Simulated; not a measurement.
# Mg12Zr4, r2SCAN: a self-consistent calculation at fixed positions

Program: an electronic-structure code (development build), plane waves with its own PAW datasets. The cell is a slab in vacuum. It was generated, and needn't be a real material.

## Input

Lengths are in Å, energies in eV and positions fractional. Keys for the starting density, mixing and convergence are left out.

```yaml
crystal:
  lattice:
    - [4.139382, 0.0, 0.0]
    - [2.238552, -9.039544, 0.0]
    - [0.0, 0.0, 24.13212422]
  atoms:
    - { symbol: Mg, position: [0.74113, 0.552864, 0.40812817] }
    - { symbol: Mg, position: [0.7313, 0.663931, 0.57067263] }
    - { symbol: Mg, position: [0.245453, 0.597778, 0.489389] }
    - { symbol: Mg, position: [0.218569, 0.71341, 0.64777241] }
    - { symbol: Zr, position: [0.123079, 0.783415, 0.38524553] }
    - { symbol: Zr, position: [0.119756, 0.898944, 0.54776168] }
    - { symbol: Zr, position: [0.888559, 0.249148, 0.35222759] }
    - { symbol: Zr, position: [0.861879, 0.353843, 0.51132102] }
    - { symbol: Mg, position: [0.503584, 0.0201, 0.37078092] }
    - { symbol: Mg, position: [0.499887, 0.124134, 0.53225209] }
    - { symbol: Mg, position: [0.012379, 0.06873, 0.44952719] }
    - { symbol: Mg, position: [0.994015, 0.190824, 0.60755283] }
    - { symbol: Mg, position: [0.346969, 0.337519, 0.42964582] }
    - { symbol: Mg, position: [0.3548, 0.440076, 0.58865354] }
    - { symbol: Mg, position: [0.647656, 0.824603, 0.47134834] }
    - { symbol: Mg, position: [0.613763, 0.934827, 0.63017915] }
kpoints:
  mp_grid: { grid: [5, 2, 1], shift: [0.0, 0.5, 0.0] }
magnetization:
  spin_polarized: false
scf:
  occupations: { method: fermi_dirac, width: 0.0131 }
  lower_state_search: "off"
hamiltonian:
  pseudopotentials: { kind: paw }
  xc: r2scan
efield:
  axis: 3
  dipole_correction: true
basis:
  ecutwfc: 500
```

## Result

- Free energy: -39886.5035 eV per cell, -2492.9065 eV per atom (its zero depends on the PAW datasets)
- Energy extrapolated to zero smearing: -39886.5014 eV per cell
- Valence electrons: 168
- k-points at the start of the run: 5
- Spin: not polarised

Electrons near each atom are the smooth valence density's integral over a sphere (radii in Å: Mg 1.40, Zr 1.40). The spheres may overlap, only waves up to 11 Å⁻¹ are summed, and the values aren't ionic charges.

| Atom | Electrons |
|---|---|
| Mg 1 | 9.12 |
| Mg 2 | 9.19 |
| Mg 3 | 9.24 |
| Mg 4 | 8.95 |
| Zr 5 | 9.90 |
| Zr 6 | 10.14 |
| Zr 7 | 9.88 |
| Zr 8 | 10.12 |
| Mg 9 | 9.08 |
| Mg 10 | 9.24 |
| Mg 11 | 9.24 |
| Mg 12 | 9.02 |
| Mg 13 | 9.23 |
| Mg 14 | 9.07 |
| Mg 15 | 9.27 |
| Mg 16 | 9.03 |

Long-wave Fourier components of the smooth valence density, as its integral over the cell times exp(-iG·r), in electrons:

| h k l | d, Å | Re | Im |
|---|---|---|---|
| 0 0 1 | 24.132 | -140 | -2.47 |
| 0 0 2 | 12.066 | 73.3 | 2.22 |
| 0 1 0 | 9.040 | 8.20 | 3.54 |
| 0 1 1 | 8.465 | -14.5 | -3.38 |
| 0 1 -1 | 8.465 | 5.04 | -1.68 |
| 0 0 3 | 8.044 | -6.57 | 0.67 |
| 0 1 2 | 7.234 | 6.95 | 0.43 |
| 0 1 -2 | 7.234 | -12.8 | -0.23 |
| 0 0 4 | 6.033 | -29.0 | -3.63 |
| 0 1 3 | 6.009 | 8.29 | 3.67 |
| 0 1 -3 | 6.009 | 8.67 | 0.72 |
| 0 1 4 | 5.018 | -17.2 | -5.81 |
| 0 1 -4 | 5.018 | 2.82 | 0.49 |
| 0 0 5 | 4.826 | 27.7 | 4.29 |

This state isn't known to be the ground state.
